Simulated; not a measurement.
# K2LiAlF6, r2SCAN: a self-consistent calculation at fixed positions

Program: an electronic-structure code (development build), plane waves with its own PAW datasets. The cell matches entry 6000427 of the Crystallography Open Database, at 1.020 times its volume per atom.

## Input

Lengths are in Å, energies in eV and positions fractional. Keys for the starting density, mixing and convergence are left out.

```yaml
crystal:
  lattice:
    - [0.0, 3.946262, 3.946262]
    - [3.946262, 0.0, 3.946262]
    - [3.946262, 3.946262, 0.0]
  atoms:
    - { symbol: K, position: [0.25, 0.25, 0.25] }
    - { symbol: K, position: [0.75, 0.75, 0.75] }
    - { symbol: Li, position: [0.5, 0.5, 0.5] }
    - { symbol: Al, position: [0.0, 0.0, 0.0] }
    - { symbol: F, position: [0.7689, 0.2311, 0.2311] }
    - { symbol: F, position: [0.2311, 0.7689, 0.2311] }
    - { symbol: F, position: [0.2311, 0.7689, 0.7689] }
    - { symbol: F, position: [0.7689, 0.2311, 0.7689] }
    - { symbol: F, position: [0.2311, 0.2311, 0.7689] }
    - { symbol: F, position: [0.7689, 0.7689, 0.2311] }
kpoints:
  mp_grid: { grid: [4, 4, 4], shift: [0.0, 0.0, 0.0] }
magnetization:
  spin_polarized: false
scf:
  occupations: { method: gaussian, width: 0.0159 }
  lower_state_search: "off"
hamiltonian:
  pseudopotentials: { kind: paw }
  xc: r2scan
basis:
  ecutwfc: 500
```

## Result

- Free energy: -8706.5530 eV per cell, -870.6553 eV per atom (its zero depends on the PAW datasets)
- Energy extrapolated to zero smearing: -8706.5530 eV per cell
- Valence electrons: 66
- k-points at the start of the run: 8
- Spin: not polarised

Electrons near each atom are the smooth valence density's integral over a sphere (radii in Å: K 1.40, Li 1.40, Al 1.40, F 0.96). The spheres may overlap, only waves up to 11 Å⁻¹ are summed, and the values aren't ionic charges.

| Atom | Electrons |
|---|---|
| K 1 | 7.86 |
| K 2 | 7.86 |
| Li 3 | 2.93 |
| Al 4 | 4.47 |
| F 5 | 6.80 |
| F 6 | 6.80 |
| F 7 | 6.80 |
| F 8 | 6.80 |
| F 9 | 6.80 |
| F 10 | 6.80 |

Long-wave Fourier components of the smooth valence density, as its integral over the cell times exp(-iG·r), in electrons:

| h k l | d, Å | Re | Im |
|---|---|---|---|
| 1 1 1 | 4.557 | 3.57 | 0.00 |
| 0 0 1 | 4.557 | 3.57 | 0.00 |
| 0 1 0 | 4.557 | 3.57 | 0.00 |
| 1 0 0 | 4.557 | 3.57 | 0.00 |
| 0 1 1 | 3.946 | 3.30 | 0.00 |
| 1 0 1 | 3.946 | 3.30 | 0.00 |
| 1 1 0 | 3.946 | 3.30 | 0.00 |
| 1 1 2 | 2.790 | 1.39 | 0.00 |
| 1 -1 0 | 2.790 | 1.39 | 0.00 |
| 0 1 -1 | 2.790 | 1.39 | 0.00 |
| 1 0 -1 | 2.790 | 1.39 | 0.00 |
| 1 2 1 | 2.790 | 1.39 | 0.00 |
| 2 1 1 | 2.790 | 1.39 | 0.00 |
| 0 1 2 | 2.380 | -2.64 | 0.00 |

This state isn't known to be the ground state.
